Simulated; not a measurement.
# FeCl2, a composed functional: a self-consistent calculation at fixed positions

Program: an electronic-structure code (development build), plane waves with its own PAW datasets. The cell matches entry 9014952 of the Crystallography Open Database, at 0.971 times its volume per atom.

## Input

Lengths are in Å, energies in eV and positions fractional. Keys for the starting density, mixing and convergence are left out.

```yaml
crystal:
  lattice:
    - [1.778497, 3.080443, 0.0]
    - [-1.778497, 3.080443, 0.0]
    - [0.0, -2.053629, 5.738196]
  atoms:
    - { symbol: Fe, position: [0.0, 0.0, 0.0], spin: 4.0 }
    - { symbol: Cl, position: [0.58793, 0.58794, 0.7638] }
    - { symbol: Cl, position: [0.41207, 0.41206, 0.2362] }
kpoints:
  mp_grid: { grid: [6, 6, 3], shift: [0, 0, 0] }
magnetization:
  spin_polarized: true
scf:
  occupations: { method: fermi_dirac }
hamiltonian:
  pseudopotentials: { kind: paw }
  xc:
    exchange: pbe
    correlation: pbe
    exx: { coeff: 0.437, omega: 0.236 }
basis:
  ecutwfc: 420
```

## Result

- Free energy: -6644.3032 eV per cell, -2214.7677 eV per atom (its zero depends on the PAW datasets)
- Energy extrapolated to zero smearing: -6644.3032 eV per cell
- Valence electrons: 30
- k-points at the start of the run: 34
- Spin: collinear
- Total spin moment of the cell: about 4.0 μB

Electrons near each atom are the smooth valence density's integral over a sphere (radii in Å: Fe 1.40, Cl 1.28). The spheres may overlap, only waves up to 11 Å⁻¹ are summed, and the values aren't ionic charges. The spin moments are the program's own, from other spheres that don't overlap.

| Atom | Electrons | Spin moment, μB |
|---|---|---|
| Fe 1 | 15.09 | 3.67 |
| Cl 2 | 6.34 | 0.08 |
| Cl 3 | 6.34 | 0.08 |

Long-wave Fourier components of the smooth valence density, as its integral over the cell times exp(-iG·r), in electrons:

| h k l | d, Å | Re | Im |
|---|---|---|---|
| 0 0 1 | 5.738 | 15.2 | 0.00 |
| 0 1 0 | 3.032 | 5.21 | 0.00 |
| 1 1 -1 | 3.032 | 5.29 | 0.00 |
| 1 0 0 | 3.032 | 5.21 | 0.00 |
| 0 1 -1 | 2.900 | 14.0 | 0.00 |
| 1 1 0 | 2.900 | 14.0 | 0.00 |
| 1 0 -1 | 2.900 | 14.0 | 0.00 |
| 0 0 2 | 2.869 | 4.63 | 0.00 |
| 0 1 1 | 2.505 | 6.93 | 0.00 |
| 1 1 -2 | 2.505 | 7.09 | 0.00 |
| 1 0 1 | 2.505 | 6.93 | 0.00 |
| 0 1 -2 | 2.296 | 13.6 | 0.00 |
| 1 0 -2 | 2.296 | 13.6 | 0.00 |
| 1 1 1 | 2.296 | 13.4 | 0.00 |

This state isn't known to be the ground state.
